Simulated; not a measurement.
# ZnSbLi2, r2SCAN: a self-consistent calculation at fixed positions

Program: an electronic-structure code (development build), plane waves with its own PAW datasets. The cell is a known structure type with other elements put in, at an estimated volume, with no exact symmetry. It was generated, and needn't be a real material.

## Input

Lengths are in Å, energies in eV and positions fractional. Keys for the starting density, mixing and convergence are left out.

```yaml
crystal:
  lattice:
    - [-0.05813923, 3.24353305, 3.24958377]
    - [3.09300519, -0.07637117, 3.26781571]
    - [3.08516915, 3.25392894, -0.06853512]
  atoms:
    - { symbol: Zn, position: [0.839045, 0.734612, 0.720263] }
    - { symbol: Sb, position: [0.502291, 0.469719, 0.587041] }
    - { symbol: Li, position: [0.037322, 0.023816, 0.978055] }
    - { symbol: Li, position: [0.287523, 0.24369, 0.271775] }
kpoints:
  mp_grid: { grid: [5, 5, 5], shift: [0.0, 0.5, 0.5] }
magnetization:
  spin_polarized: false
scf:
  occupations: { method: fermi_dirac, width: 0.0742 }
  lower_state_search: "off"
hamiltonian:
  pseudopotentials: { kind: paw }
  xc: r2scan
basis:
  ecutwfc: 500
```

## Result

- Free energy: -10235.7806 eV per cell, -2558.9452 eV per atom (its zero depends on the PAW datasets)
- Energy extrapolated to zero smearing: -10235.7652 eV per cell
- Valence electrons: 33
- k-points at the start of the run: 63
- Spin: not polarised

Electrons near each atom are the smooth valence density's integral over a sphere (radii in Å: Zn 1.40, Sb 1.40, Li 1.40). The spheres may overlap, only waves up to 11 Å⁻¹ are summed, and the values aren't ionic charges.

| Atom | Electrons |
|---|---|
| Zn 1 | 11.32 |
| Sb 2 | 13.28 |
| Li 3 | 2.69 |
| Li 4 | 2.81 |

Long-wave Fourier components of the smooth valence density, as its integral over the cell times exp(-iG·r), in electrons:

| h k l | d, Å | Re | Im |
|---|---|---|---|
| 0 1 0 | 3.767 | -9.14 | 5.00 |
| 0 0 1 | 3.754 | -8.94 | 12.9 |
| 1 0 0 | 3.743 | -3.94 | 5.60 |
| 1 1 1 | 3.652 | -9.53 | -3.76 |
| 1 1 0 | 3.292 | 1.38 | 5.32 |
| 1 0 1 | 3.285 | -0.05 | -1.32 |
| 0 1 1 | 3.117 | 0.36 | -5.48 |
| 0 1 -1 | 2.357 | 15.5 | 3.88 |
| 2 1 1 | 2.295 | 13.9 | -9.43 |
| 1 -1 0 | 2.285 | 15.4 | -6.26 |
| 1 0 -1 | 2.282 | 14.0 | -2.14 |
| 1 2 1 | 2.245 | 16.3 | -3.48 |
| 1 1 2 | 2.238 | 13.9 | -6.68 |
| 1 -1 1 | 1.995 | -0.47 | 8.34 |

This state isn't known to be the ground state.
